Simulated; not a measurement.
# EuAs, PBE +U with spin-orbit coupling: a self-consistent calculation at fixed positions

Program: an electronic-structure code (development build), plane waves with its own PAW datasets. The cell is a known structure type with other elements put in, at an estimated volume. It was generated, and needn't be a real material.

## Input

Lengths are in Å, energies in eV and positions fractional. Keys for the starting density, mixing and convergence are left out.

```yaml
crystal:
  lattice:
    - [0.0, 2.99877346, 2.99877346]
    - [2.99877346, 0.0, 2.99877346]
    - [2.99877346, 2.99877346, 0.0]
  atoms:
    - { symbol: Eu, position: [0.0, 0.0, 0.0] }
    - { symbol: As, position: [0.5, 0.5, 0.5] }
kpoints:
  mp_grid: { grid: [5, 5, 5], shift: [0.0, 0.0, 0.0] }
magnetization:
  noncollinear: true
  spin_orbit: true
scf:
  occupations: { method: gaussian, width: 0.0415 }
hamiltonian:
  pseudopotentials: { kind: paw_fr }
  xc: pbe
  hubbard:
    projectors: all-electron-ortho-atomic
    sites: [{ species: Eu, l: f, u_eff: 5.07 }]
basis:
  ecutwfc: 420
```

## Result

- Free energy: -13628.4199 eV per cell, -6814.2100 eV per atom (its zero depends on the PAW datasets)
- Energy extrapolated to zero smearing: -13628.4190 eV per cell
- Valence electrons: 32
- k-points at the start of the run: 10
- Spin: spinor wavefunctions, with every site's spin moment under 0.01 μB

Electrons near each atom are the smooth valence density's integral over a sphere (radii in Å: Eu 1.40, As 1.40). The spheres may overlap, only waves up to 11 Å⁻¹ are summed, and the values aren't ionic charges.

| Atom | Electrons |
|---|---|
| Eu 1 | 14.57 |
| As 2 | 14.19 |

Eigenvalues of the Hubbard occupation matrices (spin and orbital together):

- Eu 1 4f: 0.01 0.01 0.01 0.01 0.01 0.01 0.02 0.02 1.00 1.00 1.00 1.00 1.00 1.00

Long-wave Fourier components of the smooth valence density, as the integral over the cell of the density times exp(-iG·r), in electrons:

| h k l | d, Å | Re | Im |
|---|---|---|---|
| 0 1 0 | 3.463 | -0.40 | 0.00 |
| 1 0 0 | 3.463 | -0.40 | 0.00 |
| 0 0 1 | 3.463 | -0.40 | 0.00 |
| 1 1 1 | 3.463 | -0.40 | 0.00 |
| 0 1 1 | 2.999 | 19.6 | 0.00 |
| 1 0 1 | 2.999 | 19.6 | 0.00 |
| 1 1 0 | 2.999 | 19.6 | 0.00 |
| 1 -1 0 | 2.120 | 13.9 | 0.00 |
| 0 1 -1 | 2.120 | 13.9 | 0.00 |
| 1 0 -1 | 2.120 | 13.9 | 0.00 |
| 1 2 1 | 2.120 | 13.9 | 0.00 |
| 2 1 1 | 2.120 | 13.9 | 0.00 |
| 1 1 2 | 2.120 | 13.9 | 0.00 |
| 0 1 2 | 1.808 | -1.45 | 0.00 |

A later search on this cell and these settings reached a lower state, so the state above isn't the ground state.
